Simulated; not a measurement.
# Sr2IrO4, PBE with spin-orbit coupling: a self-consistent calculation at fixed positions

Program: an electronic-structure code (development build), plane waves with its own PAW datasets. The cell is a known structure type with other elements put in, at an estimated volume. It was generated, and needn't be a real material.

## Input

Lengths are in Å, energies in eV and positions fractional. Keys for the starting density, mixing and convergence are left out.

```yaml
crystal:
  lattice:
    - [0.0, 3.862296, 0.0]
    - [3.862296, 0.0, 0.0]
    - [1.931148, 1.931148, -6.361299]
  atoms:
    - { symbol: Sr, position: [0.1468, 0.1468, 0.7064] }
    - { symbol: Sr, position: [0.8532, 0.8532, 0.2936] }
    - { symbol: Ir, position: [0.5, 0.5, 0.0], spin: 1, spin_axis: [0.27896, 0.27896, -0.91889] }
    - { symbol: O, position: [0.5, 0.0, 0.0] }
    - { symbol: O, position: [0.0, 0.5, 0.0] }
    - { symbol: O, position: [0.3389, 0.3389, 0.3222] }
    - { symbol: O, position: [0.6611, 0.6611, 0.6778] }
kpoints:
  mp_grid: { grid: [5, 5, 3], shift: [0.0, 0.0, 0.0] }
magnetization:
  noncollinear: true
  spin_orbit: true
scf:
  occupations: { method: fermi_dirac }
hamiltonian:
  pseudopotentials: { kind: paw_fr }
  xc: pbe
basis:
  ecutwfc: 420
```

## Result

- Free energy: -21330.3019 eV per cell, -3047.1860 eV per atom (its zero depends on the PAW datasets)
- Energy extrapolated to zero smearing: -21330.2500 eV per cell
- Valence electrons: 61
- k-points at the start of the run: 24
- Spin: spinor wavefunctions, with every site's spin moment under 0.01 μB

Electrons near each atom are the smooth valence density's integral over a sphere (radii in Å: Sr 1.40, Ir 1.40, O 0.95). The spheres may overlap, only waves up to 11 Å⁻¹ are summed, and the values aren't ionic charges.

| Atom | Electrons |
|---|---|
| Sr 1 | 8.11 |
| Sr 2 | 8.11 |
| Ir 3 | 16.77 |
| O 4 | 5.83 |
| O 5 | 5.83 |
| O 6 | 5.65 |
| O 7 | 5.65 |

Long-wave Fourier components of the smooth valence density, as its integral over the cell times exp(-iG·r), in electrons:

| h k l | d, Å | Re | Im |
|---|---|---|---|
| 0 0 1 | 6.361 | 16.7 | 0.00 |
| 0 1 0 | 3.696 | -9.92 | 0.00 |
| 0 1 1 | 3.696 | -9.92 | 0.00 |
| 1 0 0 | 3.696 | -9.92 | 0.00 |
| 1 0 1 | 3.696 | -9.92 | 0.00 |
| 0 0 2 | 3.181 | 5.21 | 0.00 |
| 0 1 2 | 2.856 | -8.69 | 0.00 |
| 0 1 -1 | 2.856 | -8.69 | 0.00 |
| 1 0 2 | 2.856 | -8.69 | 0.00 |
| 1 0 -1 | 2.856 | -8.69 | 0.00 |
| 1 1 1 | 2.731 | 17.2 | 0.00 |
| 1 -1 0 | 2.731 | 17.2 | 0.00 |
| 1 1 0 | 2.510 | -5.27 | 0.00 |
| 1 1 2 | 2.510 | -5.27 | 0.00 |

This state isn't known to be the ground state.
